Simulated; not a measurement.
# Se2La2Zn2B6, PBE: a self-consistent calculation at fixed positions

Program: an electronic-structure code (development build), plane waves with its own PAW datasets. The cell is a known structure type with other elements put in, then strained and with its atoms displaced. It was generated, and needn't be a real material.

## Input

Lengths are in Å, energies in eV and positions fractional. Keys for the starting density, mixing and convergence are left out.

```yaml
crystal:
  lattice:
    - [3.387913, -0.038611, 0.038743]
    - [1.764688, -6.51922, 0.084603]
    - [-0.103216, 0.094866, -9.346839]
  atoms:
    - { symbol: Se, position: [0.764895, 0.521506, 0.758258] }
    - { symbol: Se, position: [0.267779, 0.477981, 0.233325] }
    - { symbol: La, position: [0.999481, 0.997371, 0.022484] }
    - { symbol: La, position: [0.943467, 0.992301, 0.497807] }
    - { symbol: Zn, position: [0.419829, 0.099146, 0.747699] }
    - { symbol: Zn, position: [0.534556, 0.92539, 0.245267] }
    - { symbol: B, position: [0.381119, 0.246898, 0.927232] }
    - { symbol: B, position: [0.550286, 0.760879, 0.452114] }
    - { symbol: B, position: [0.658851, 0.767378, 0.070567] }
    - { symbol: B, position: [0.360249, 0.2448, 0.568298] }
    - { symbol: B, position: [0.022133, 0.868412, 0.740316] }
    - { symbol: B, position: [0.979643, 0.111406, 0.25235] }
kpoints:
  mp_grid: { grid: [6, 3, 2], shift: [0.0, 0.0, 0.5] }
magnetization:
  spin_polarized: false
scf:
  occupations: { method: fermi_dirac }
  lower_state_search: "off"
hamiltonian:
  pseudopotentials: { kind: paw }
  xc: pbe
basis:
  ecutwfc: 420
```

## Result

- Free energy: -30990.2273 eV per cell, -2582.5189 eV per atom (its zero depends on the PAW datasets)
- Energy extrapolated to zero smearing: -30990.0964 eV per cell
- Valence electrons: 96
- k-points at the start of the run: 18
- Spin: not polarised

Electrons near each atom are the smooth valence density's integral over a sphere (radii in Å: Se 1.40, La 1.40, Zn 1.40, B 1.15). The spheres may overlap, only waves up to 11 Å⁻¹ are summed, and the values aren't ionic charges.

| Atom | Electrons |
|---|---|
| Se 1 | 14.54 |
| Se 2 | 14.51 |
| La 3 | 8.86 |
| La 4 | 8.88 |
| Zn 5 | 12.00 |
| Zn 6 | 12.20 |
| B 7 | 2.49 |
| B 8 | 2.52 |
| B 9 | 2.72 |
| B 10 | 2.54 |
| B 11 | 2.42 |
| B 12 | 2.78 |

Long-wave Fourier components of the smooth valence density, as its integral over the cell times exp(-iG·r), in electrons:

| h k l | d, Å | Re | Im |
|---|---|---|---|
| 0 0 1 | 9.344 | 2.07 | -1.12 |
| 0 1 0 | 6.498 | 11.4 | -0.69 |
| 0 1 -1 | 5.385 | -9.73 | 2.17 |
| 0 1 1 | 5.286 | 5.39 | -2.71 |
| 0 0 2 | 4.672 | -31.2 | -4.67 |
| 0 1 -2 | 3.829 | 16.7 | 3.04 |
| 0 1 2 | 3.758 | 16.9 | 0.74 |
| 1 1 0 | 3.295 | -12.9 | 1.13 |
| 1 0 0 | 3.260 | -8.90 | -1.11 |
| 0 2 0 | 3.249 | 33.6 | -0.18 |
| 1 1 -1 | 3.134 | -16.1 | 3.07 |
| 0 0 3 | 3.115 | -6.25 | -2.07 |
| 1 0 -1 | 3.094 | 14.4 | -3.36 |
| 0 2 -1 | 3.088 | -16.7 | 3.79 |

This state isn't known to be the ground state.
